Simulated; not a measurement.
# Mg4As4Se4, a composed functional: a self-consistent calculation at fixed positions

Program: an electronic-structure code (development build), plane waves with its own PAW datasets. The cell is a known structure type with other elements put in, at an estimated volume. It was generated, and needn't be a real material.

## Input

Lengths are in Å, energies in eV and positions fractional. Keys for the starting density, mixing and convergence are left out.

```yaml
crystal:
  lattice:
    - [-5.071538, 0.0, 3.423688]
    - [0.0, -6.026118, 0.0]
    - [5.071538, 0.0, 3.423688]
  atoms:
    - { symbol: Mg, position: [0.275, 0.0, 0.275] }
    - { symbol: Mg, position: [0.725, 0.0, 0.725] }
    - { symbol: Mg, position: [0.725, 0.5, 0.225] }
    - { symbol: Mg, position: [0.275, 0.5, 0.775] }
    - { symbol: As, position: [0.853, 0.872, 0.147] }
    - { symbol: As, position: [0.147, 0.128, 0.853] }
    - { symbol: As, position: [0.147, 0.372, 0.353] }
    - { symbol: As, position: [0.853, 0.628, 0.647] }
    - { symbol: Se, position: [0.333, 0.868, 0.667] }
    - { symbol: Se, position: [0.667, 0.132, 0.333] }
    - { symbol: Se, position: [0.667, 0.368, 0.833] }
    - { symbol: Se, position: [0.333, 0.632, 0.167] }
kpoints:
  mp_grid: { grid: [3, 3, 3], shift: [0.5, 0.5, 0.5] }
magnetization:
  spin_polarized: false
scf:
  occupations: { method: fermi_dirac }
  lower_state_search: "off"
hamiltonian:
  pseudopotentials: { kind: paw }
  xc: { exchange: r2scan, correlation: pbe }
total_charge: 2
basis:
  ecutwfc: 500
```

## Result

- Free energy: -49095.6058 eV per cell, -4091.3005 eV per atom (its zero depends on the PAW datasets)
- Energy extrapolated to zero smearing: -49095.4939 eV per cell
- Valence electrons: 162
- k-points at the start of the run: 10
- Spin: not polarised

Electrons near each atom are the smooth valence density's integral over a sphere (radii in Å: Mg 1.40, As 1.40, Se 1.40). The spheres may overlap, only waves up to 11 Å⁻¹ are summed, and the values aren't ionic charges.

| Atom | Electrons |
|---|---|
| Mg 1 | 9.56 |
| Mg 2 | 9.56 |
| Mg 3 | 9.56 |
| Mg 4 | 9.56 |
| As 5 | 13.95 |
| As 6 | 13.95 |
| As 7 | 13.95 |
| As 8 | 13.95 |
| Se 9 | 15.18 |
| Se 10 | 15.18 |
| Se 11 | 15.18 |
| Se 12 | 15.18 |

Long-wave Fourier components of the smooth valence density, as its integral over the cell times exp(-iG·r), in electrons:

| h k l | d, Å | Re | Im |
|---|---|---|---|
| 1 0 0 | 5.675 | -1.97 | 0.00 |
| 0 1 1 | 4.131 | -2.47 | 0.00 |
| 0 1 -1 | 4.131 | -2.47 | 0.00 |
| 1 1 0 | 4.131 | 5.55 | 0.00 |
| 1 -1 0 | 4.131 | -5.55 | 0.00 |
| 1 1 -1 | 3.880 | 5.97 | 0.00 |
| 1 -1 -1 | 3.880 | 5.97 | 0.00 |
| 1 0 -2 | 3.032 | 1.84 | 0.00 |
| 0 2 0 | 3.013 | 23.1 | 0.00 |
| 1 1 1 | 2.977 | 29.9 | 0.00 |
| 1 -1 1 | 2.977 | 29.9 | 0.00 |
| 0 0 2 | 2.838 | -58.1 | 0.00 |
| 2 0 0 | 2.838 | -58.0 | 0.00 |
| 1 1 -2 | 2.708 | -9.92 | 0.00 |

This state isn't known to be the ground state.
